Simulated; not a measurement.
# Cu3O7DySr2, a composed functional: a self-consistent calculation at fixed positions

Program: an electronic-structure code (development build), plane waves with its own PAW datasets. The cell is a known structure type with other elements put in, at an estimated volume. It was generated, and needn't be a real material.

## Input

Lengths are in Å, energies in eV and positions fractional. Keys for the starting density, mixing and convergence are left out.

```yaml
crystal:
  lattice:
    - [3.71692967, 0.0, 0.0]
    - [0.0, 3.77099401, 0.0]
    - [0.0, 0.0, 11.32842956]
  atoms:
    - { symbol: Cu, position: [0.0, 0.0, 0.0] }
    - { symbol: O, position: [0.0, 0.5, 0.0] }
    - { symbol: Dy, position: [0.5, 0.5, 0.5] }
    - { symbol: O, position: [0.5, 0.0, 0.361] }
    - { symbol: O, position: [0.5, 0.0, 0.639] }
    - { symbol: O, position: [0.0, 0.5, 0.357] }
    - { symbol: O, position: [0.0, 0.5, 0.643] }
    - { symbol: Cu, position: [0.0, 0.0, 0.35] }
    - { symbol: Cu, position: [0.0, 0.0, 0.65] }
    - { symbol: O, position: [0.0, 0.0, 0.166] }
    - { symbol: O, position: [0.0, 0.0, 0.834] }
    - { symbol: Sr, position: [0.5, 0.5, 0.1824] }
    - { symbol: Sr, position: [0.5, 0.5, 0.8176] }
kpoints:
  mp_grid: { grid: [5, 5, 2], shift: [0.5, 0.5, 0.5] }
magnetization:
  spin_polarized: false
scf:
  occupations: { method: fermi_dirac }
  lower_state_search: "off"
hamiltonian:
  pseudopotentials: { kind: paw }
  xc: { exchange: { b88: 0.52, slater: 0.48 }, correlation: lyp }
basis:
  ecutwfc: 420
```

## Result

- Free energy: -41097.7347 eV per cell, -3161.3642 eV per atom (its zero depends on the PAW datasets)
- Energy extrapolated to zero smearing: -41097.3313 eV per cell
- Valence electrons: 139
- k-points at the start of the run: 9
- Spin: not polarised

Electrons near each atom are the smooth valence density's integral over a sphere (radii in Å: Cu 1.40, O 0.95, Dy 1.40, Sr 1.40). The spheres may overlap, only waves up to 11 Å⁻¹ are summed, and the values aren't ionic charges.

| Atom | Electrons |
|---|---|
| Cu 1 | 19.50 |
| O 2 | 5.62 |
| Dy 3 | 17.95 |
| O 4 | 5.70 |
| O 5 | 5.70 |
| O 6 | 5.68 |
| O 7 | 5.68 |
| Cu 8 | 19.77 |
| Cu 9 | 19.77 |
| O 10 | 5.63 |
| O 11 | 5.63 |
| Sr 12 | 8.07 |
| Sr 13 | 8.07 |

Long-wave Fourier components of the smooth valence density, as its integral over the cell times exp(-iG·r), in electrons:

| h k l | d, Å | Re | Im |
|---|---|---|---|
| 0 0 1 | 11.328 | -17.8 | 0.00 |
| 0 0 2 | 5.664 | 9.02 | 0.00 |
| 0 0 3 | 3.776 | 32.5 | 0.00 |
| 0 1 0 | 3.771 | 25.9 | 0.00 |
| 1 0 0 | 3.717 | 36.1 | 0.00 |
| 0 1 1 | 3.578 | 6.59 | 0.00 |
| 0 1 -1 | 3.578 | 6.59 | 0.00 |
| 1 0 1 | 3.532 | 16.9 | 0.00 |
| 1 0 -1 | 3.532 | 16.9 | 0.00 |
| 0 1 2 | 3.139 | -9.67 | 0.00 |
| 0 1 -2 | 3.139 | -9.67 | 0.00 |
| 1 0 2 | 3.108 | -1.33 | 0.00 |
| 1 0 -2 | 3.108 | -1.33 | 0.00 |
| 0 0 4 | 2.832 | -13.8 | 0.00 |

This state isn't known to be the ground state.
